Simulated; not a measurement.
# Ge2O8Ag2Li4, a composed functional: a self-consistent calculation at fixed positions

Program: an electronic-structure code (development build), plane waves with its own PAW datasets. The cell is a known structure type with other elements put in, at an estimated volume. It was generated, and needn't be a real material.

## Input

Lengths are in Å, energies in eV and positions fractional. Keys for the starting density, mixing and convergence are left out.

```yaml
crystal:
  lattice:
    - [6.633694, 0.0, 0.0]
    - [0.0, 5.464806, 0.0]
    - [0.0, 0.0, 5.125128]
  atoms:
    - { symbol: Ge, position: [0.5, 0.187, 0.001] }
    - { symbol: Ge, position: [0.0, 0.813, 0.501] }
    - { symbol: O, position: [0.5, 0.194, 0.38] }
    - { symbol: O, position: [0.0, 0.806, 0.88] }
    - { symbol: O, position: [0.286, 0.34, 0.893] }
    - { symbol: O, position: [0.214, 0.66, 0.393] }
    - { symbol: O, position: [0.714, 0.34, 0.893] }
    - { symbol: O, position: [0.786, 0.66, 0.393] }
    - { symbol: Ag, position: [0.0, 0.179, 0.0] }
    - { symbol: Ag, position: [0.5, 0.821, 0.5] }
    - { symbol: Li, position: [0.259, 0.333, 0.51] }
    - { symbol: Li, position: [0.241, 0.667, 0.01] }
    - { symbol: Li, position: [0.741, 0.333, 0.51] }
    - { symbol: Li, position: [0.759, 0.667, 0.01] }
    - { symbol: O, position: [0.0, 0.16, 0.441] }
    - { symbol: O, position: [0.5, 0.84, 0.941] }
kpoints:
  mp_grid: { grid: [3, 4, 4], shift: [0.5, 0.5, 0.5] }
magnetization:
  spin_polarized: false
scf:
  occupations: { method: fermi_dirac, width: 0.021 }
  lower_state_search: "off"
hamiltonian:
  pseudopotentials: { kind: paw }
  xc: { exchange: { rpw86: 0.69, rpbe: 0.31 }, correlation: pbesol }
basis:
  ecutwfc: 420
```

## Result

- Free energy: -29329.8072 eV per cell, -1833.1130 eV per atom (its zero depends on the PAW datasets)
- Energy extrapolated to zero smearing: -29329.7930 eV per cell
- Valence electrons: 126
- k-points at the start of the run: 8
- Spin: not polarised

Electrons near each atom are the smooth valence density's integral over a sphere (radii in Å: Ge 1.40, O 0.95, Ag 1.40, Li 1.40). The spheres may overlap, only waves up to 11 Å⁻¹ are summed, and the values aren't ionic charges.

| Atom | Electrons |
|---|---|
| Ge 1 | 14.34 |
| Ge 2 | 14.34 |
| O 3 | 5.66 |
| O 4 | 5.66 |
| O 5 | 5.75 |
| O 6 | 5.75 |
| O 7 | 5.75 |
| O 8 | 5.75 |
| Ag 9 | 18.06 |
| Ag 10 | 18.06 |
| Li 11 | 3.83 |
| Li 12 | 3.83 |
| Li 13 | 3.83 |
| Li 14 | 3.83 |
| O 15 | 5.59 |
| O 16 | 5.59 |

Long-wave Fourier components of the smooth valence density, as its integral over the cell times exp(-iG·r), in electrons:

| h k l | d, Å | Re | Im |
|---|---|---|---|
| 0 1 0 | 5.465 | 16.4 | 0.00 |
| 1 1 0 | 4.218 | 0.00 | -1.44 |
| 1 -1 0 | 4.218 | 0.00 | 1.44 |
| 1 0 1 | 4.056 | 2.75 | 0.56 |
| 1 0 -1 | 4.056 | 2.75 | -0.56 |
| 0 1 1 | 3.738 | 1.37 | -36.4 |
| 0 1 -1 | 3.738 | -1.37 | -36.4 |
| 2 0 0 | 3.317 | 40.6 | 0.00 |
| 1 1 1 | 3.257 | 3.07 | 1.94 |
| 1 1 -1 | 3.257 | 3.07 | -1.94 |
| 1 -1 1 | 3.257 | 3.07 | 1.94 |
| 1 -1 -1 | 3.257 | 3.07 | -1.94 |
| 2 1 0 | 2.835 | 37.2 | 0.00 |
| 2 -1 0 | 2.835 | 37.2 | 0.00 |

This state isn't known to be the ground state.
